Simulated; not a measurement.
# CH4, LDA: a self-consistent calculation at fixed positions

Program: an electronic-structure code (development build), plane waves with its own PAW datasets. The system is an isolated atom, molecule or cluster in a periodic box.

## Input

Lengths are in Å, energies in eV and positions fractional. Keys for the starting density, mixing and convergence are left out.

```yaml
crystal:
  lattice:
    - [8.561936, 0.0, 0.0]
    - [0.0, 8.740232, 0.0]
    - [0.0, 0.0, 8.644739]
  atoms:
    - { symbol: C, position: [0.499085618, 0.499666171, 0.512644868] }
    - { symbol: H, position: [0.420009935, 0.547050954, 0.584013093] }
    - { symbol: H, position: [0.445984944, 0.453222107, 0.415986907] }
    - { symbol: H, position: [0.579990065, 0.588558026, 0.468010096] }
    - { symbol: H, position: [0.570601012, 0.411441974, 0.569665548] }
kpoints:
  mp_grid: { grid: [1, 1, 1], shift: [0.0, 0.0, 0.0] }
magnetization:
  spin_polarized: false
scf:
  occupations: { method: fixed }
  lower_state_search: "off"
hamiltonian:
  pseudopotentials: { kind: paw }
  xc: lda
basis:
  ecutwfc: 420
```

## Result

- Free energy: -305.9437 eV per cell, -61.1887 eV per atom (its zero depends on the PAW datasets)
- Valence electrons: 8
- k-points at the start of the run: 1
- Spin: not polarised

Electrons near each atom are the smooth valence density's integral over a sphere (radii in Å: C 1.06, H 0.66). The spheres may overlap, only waves up to 11 Å⁻¹ are summed, and the values aren't ionic charges.

| Atom | Electrons |
|---|---|
| C 1 | 4.72 |
| H 2 | 0.97 |
| H 3 | 0.93 |
| H 4 | 0.83 |
| H 5 | 0.84 |

Long-wave Fourier components of the smooth valence density, as its integral over the cell times exp(-iG·r), in electrons:

| h k l | d, Å | Re | Im |
|---|---|---|---|
| 0 1 0 | 8.740 | -7.20 | -0.01 |
| 0 0 1 | 8.645 | -7.18 | 0.51 |
| 1 0 0 | 8.562 | -7.17 | 0.07 |
| 0 1 1 | 6.146 | 6.50 | -0.48 |
| 0 1 -1 | 6.146 | 6.44 | 0.43 |
| 1 1 0 | 6.116 | 6.48 | 0.05 |
| 1 -1 0 | 6.116 | 6.47 | -0.02 |
| 1 0 1 | 6.083 | 6.44 | -0.55 |
| 1 0 -1 | 6.083 | 6.46 | 0.34 |
| 1 1 1 | 4.993 | -5.84 | 0.61 |
| 1 1 -1 | 4.993 | -5.80 | -0.56 |
| 1 -1 1 | 4.993 | -5.82 | 0.24 |
| 1 -1 -1 | 4.993 | -5.87 | -0.17 |
| 0 2 0 | 4.370 | 5.26 | 0.01 |

This state isn't known to be the ground state.
